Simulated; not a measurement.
# Sn4F10O2, a composed functional: a self-consistent calculation at fixed positions

Program: an electronic-structure code (development build), plane waves with its own PAW datasets. The cell is a known structure type with other elements put in, at an estimated volume, with no exact symmetry. It was generated, and needn't be a real material.

## Input

Lengths are in Å, energies in eV and positions fractional. Keys for the starting density, mixing and convergence are left out.

```yaml
crystal:
  lattice:
    - [4.5442222, 3.60545253, 0.01865078]
    - [4.34734874, -3.33398489, 0.04514594]
    - [-0.98185402, -3.46534431, -7.27095472]
  atoms:
    - { symbol: Sn, position: [0.705132, 0.040483, 0.696057] }
    - { symbol: Sn, position: [0.321913, 0.943252, 0.338292] }
    - { symbol: Sn, position: [0.994258, 0.479705, 0.525625] }
    - { symbol: Sn, position: [0.531106, 0.480011, 0.002182] }
    - { symbol: F, position: [0.776927, 0.308408, 0.495877] }
    - { symbol: F, position: [0.206463, 0.700398, 0.47892] }
    - { symbol: F, position: [0.137336, 0.38863, 0.74879] }
    - { symbol: F, position: [0.836644, 0.590914, 0.249309] }
    - { symbol: F, position: [0.088931, 0.861982, 0.802765] }
    - { symbol: F, position: [0.34462, 0.690583, 0.194229] }
    - { symbol: F, position: [0.947155, 0.109493, 0.221641] }
    - { symbol: F, position: [0.707119, 0.296046, 0.811607] }
    - { symbol: F, position: [0.631835, 0.820991, 0.848562] }
    - { symbol: F, position: [0.33993, 0.198028, 0.16528] }
    - { symbol: O, position: [0.701825, 0.789055, 0.493265] }
    - { symbol: O, position: [0.328435, 0.168699, 0.519647] }
kpoints:
  mp_grid: { grid: [4, 4, 3], shift: [0.0, 0.5, 0.5] }
magnetization:
  spin_polarized: false
scf:
  occupations: { method: fermi_dirac }
hamiltonian:
  pseudopotentials: { kind: paw }
  xc:
    exchange: { pbe: { weight: 1.0, kappa: 0.752, mu: 0.2491 } }
    correlation: { pbe: 1.0 }
basis:
  ecutwfc: 420
```

## Result

- Free energy: -33433.5936 eV per cell, -2089.5996 eV per atom (its zero depends on the PAW datasets)
- Energy extrapolated to zero smearing: -33433.5936 eV per cell
- Valence electrons: 138
- k-points at the start of the run: 24
- Spin: not polarised

Electrons near each atom are the smooth valence density's integral over a sphere (radii in Å: Sn 1.40, F 0.96, O 0.95). The spheres may overlap, only waves up to 11 Å⁻¹ are summed, and the values aren't ionic charges.

| Atom | Electrons |
|---|---|
| Sn 1 | 13.21 |
| Sn 2 | 13.15 |
| Sn 3 | 14.34 |
| Sn 4 | 11.83 |
| F 5 | 6.91 |
| F 6 | 6.80 |
| F 7 | 6.98 |
| F 8 | 6.72 |
| F 9 | 6.71 |
| F 10 | 6.74 |
| F 11 | 6.75 |
| F 12 | 6.82 |
| F 13 | 6.81 |
| F 14 | 6.77 |
| O 15 | 5.78 |
| O 16 | 5.75 |

Long-wave Fourier components of the smooth valence density, as its integral over the cell times exp(-iG·r), in electrons:

| h k l | d, Å | Re | Im |
|---|---|---|---|
| 0 0 1 | 7.277 | -19.7 | 1.44 |
| 1 0 -1 | 5.371 | 1.87 | -1.25 |
| 0 1 0 | 5.115 | -1.65 | -1.26 |
| 1 0 0 | 5.109 | -3.06 | 3.11 |
| 0 1 1 | 4.848 | 2.38 | 0.02 |
| 1 1 0 | 4.404 | -0.91 | -6.34 |
| 1 1 -1 | 4.001 | 43.4 | 4.90 |
| 1 0 -2 | 3.813 | -7.41 | 3.20 |
| 0 1 -1 | 3.736 | -11.1 | -1.51 |
| 0 0 2 | 3.639 | -7.69 | 2.48 |
| 1 1 1 | 3.571 | -2.03 | -0.32 |
| 1 0 1 | 3.542 | -34.8 | 5.20 |
| 1 -1 -1 | 3.465 | 41.9 | 4.38 |
| 0 1 2 | 3.438 | -38.1 | 5.80 |

This state isn't known to be the ground state.
